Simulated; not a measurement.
# Cl4Y2, r2SCAN: a self-consistent calculation at fixed positions

Program: an electronic-structure code (development build), plane waves with its own PAW datasets. The cell is a known structure type with other elements put in, at an estimated volume. It was generated, and needn't be a real material.

## Input

Lengths are in Å, energies in eV and positions fractional. Keys for the starting density, mixing and convergence are left out.

```yaml
crystal:
  lattice:
    - [-2.497822, 3.915489, 4.280612]
    - [4.995644, 0.0, 0.0]
    - [2.497822, 3.915489, -4.280612]
  atoms:
    - { symbol: Cl, position: [0.205, 0.167, 0.871] }
    - { symbol: Cl, position: [0.629, 0.167, 0.295] }
    - { symbol: Cl, position: [0.795, 0.833, 0.129] }
    - { symbol: Cl, position: [0.371, 0.833, 0.705] }
    - { symbol: "Y", position: [0.81, 0.56, 0.69] }
    - { symbol: "Y", position: [0.19, 0.44, 0.31] }
kpoints:
  mp_grid: { grid: [3, 4, 3], shift: [0.5, 0.5, 0.5] }
magnetization:
  spin_polarized: false
scf:
  occupations: { method: fermi_dirac }
  lower_state_search: "off"
hamiltonian:
  pseudopotentials: { kind: paw }
  xc: r2scan
basis:
  ecutwfc: 500
```

## Result

- Free energy: -12059.7277 eV per cell, -2009.9546 eV per atom (its zero depends on the PAW datasets)
- Energy extrapolated to zero smearing: -12059.6500 eV per cell
- Valence electrons: 50
- k-points at the start of the run: 12
- Spin: not polarised

Electrons near each atom are the smooth valence density's integral over a sphere (radii in Å: Cl 1.28, Y 1.40). The spheres may overlap, only waves up to 11 Å⁻¹ are summed, and the values aren't ionic charges.

| Atom | Electrons |
|---|---|
| Cl 1 | 6.19 |
| Cl 2 | 6.19 |
| Cl 3 | 6.19 |
| Cl 4 | 6.19 |
| Y 5 | 8.56 |
| Y 6 | 8.56 |

Long-wave Fourier components of the smooth valence density, as its integral over the cell times exp(-iG·r), in electrons:

| h k l | d, Å | Re | Im |
|---|---|---|---|
| 0 0 1 | 5.778 | -1.31 | 0.00 |
| 1 0 0 | 5.778 | 1.31 | 0.00 |
| 0 1 0 | 4.315 | -3.01 | 0.00 |
| 1 -1 -1 | 4.315 | -3.01 | 0.00 |
| 1 0 -1 | 4.281 | -0.05 | 0.00 |
| 1 0 1 | 3.916 | 4.05 | 0.00 |
| 0 1 -1 | 3.002 | 10.0 | 0.00 |
| 1 1 0 | 3.002 | -10.0 | 0.00 |
| 1 -1 -2 | 3.002 | 10.0 | 0.00 |
| 2 -1 -1 | 3.002 | -10.0 | 0.00 |
| 0 1 2 | 2.900 | 15.1 | 0.00 |
| 1 1 1 | 2.900 | 15.1 | 0.00 |
| 1 -1 1 | 2.900 | 15.1 | 0.00 |
| 2 -1 0 | 2.900 | 15.1 | 0.00 |

This state isn't known to be the ground state.
